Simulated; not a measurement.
# Si2Se2Zr2, PBE: a self-consistent calculation at fixed positions

Program: an electronic-structure code (development build), plane waves with its own PAW datasets. The cell is strained, with displaced atoms. It was generated, and needn't be a real material.

## Input

Lengths are in Å, energies in eV and positions fractional. Keys for the starting density, mixing and convergence are left out.

```yaml
crystal:
  lattice:
    - [3.595449, 0.041303, -0.009303]
    - [0.041303, 3.630288, 0.004379]
    - [-0.02146, 0.010102, 8.254036]
  atoms:
    - { symbol: Si, position: [0.987416, 0.983952, 0.010996] }
    - { symbol: Si, position: [0.498673, 0.511052, 0.002272] }
    - { symbol: Se, position: [0.505152, 0.009375, 0.626428] }
    - { symbol: Se, position: [0.039453, 0.498661, 0.377836] }
    - { symbol: Zr, position: [0.47964, 0.996633, 0.2571] }
    - { symbol: Zr, position: [0.977867, 0.495727, 0.750059] }
kpoints:
  mp_grid: { grid: [5, 5, 2], shift: [0.5, 0.0, 0.0] }
magnetization:
  spin_polarized: false
scf:
  occupations: { method: fermi_dirac }
  lower_state_search: "off"
hamiltonian:
  pseudopotentials: { kind: paw }
  xc: pbe
basis:
  ecutwfc: 420
```

## Result

- Free energy: -20583.6422 eV per cell, -3430.6070 eV per atom (its zero depends on the PAW datasets)
- Energy extrapolated to zero smearing: -20583.6271 eV per cell
- Valence electrons: 64
- k-points at the start of the run: 26
- Spin: not polarised

Electrons near each atom are the smooth valence density's integral over a sphere (radii in Å: Si 1.40, Se 1.40, Zr 1.40). The spheres may overlap, only waves up to 11 Å⁻¹ are summed, and the values aren't ionic charges.

| Atom | Electrons |
|---|---|
| Si 1 | 3.62 |
| Si 2 | 3.61 |
| Se 3 | 15.21 |
| Se 4 | 15.23 |
| Zr 5 | 10.21 |
| Zr 6 | 10.13 |

Long-wave Fourier components of the smooth valence density, as the integral over the cell of the density times exp(-iG·r), in electrons:

| h k l | d, Å | Re | Im |
|---|---|---|---|
| 0 0 1 | 8.254 | -15.0 | 0.01 |
| 0 0 2 | 4.127 | -11.6 | 0.37 |
| 0 1 0 | 3.630 | -0.01 | -0.56 |
| 1 0 0 | 3.595 | -0.39 | -2.38 |
| 0 1 1 | 3.326 | 0.69 | 3.80 |
| 0 1 -1 | 3.319 | -0.83 | -2.22 |
| 1 0 -1 | 3.302 | 4.34 | 5.02 |
| 1 0 1 | 3.289 | -3.70 | -1.19 |
| 0 0 3 | 2.751 | 16.4 | -0.81 |
| 0 1 2 | 2.729 | -1.07 | -20.0 |
| 0 1 -2 | 2.722 | -0.03 | 20.3 |
| 1 0 -2 | 2.718 | -2.40 | -19.7 |
| 1 0 2 | 2.704 | 3.44 | 19.4 |
| 1 1 0 | 2.584 | -27.6 | 1.75 |

This state isn't known to be the ground state.
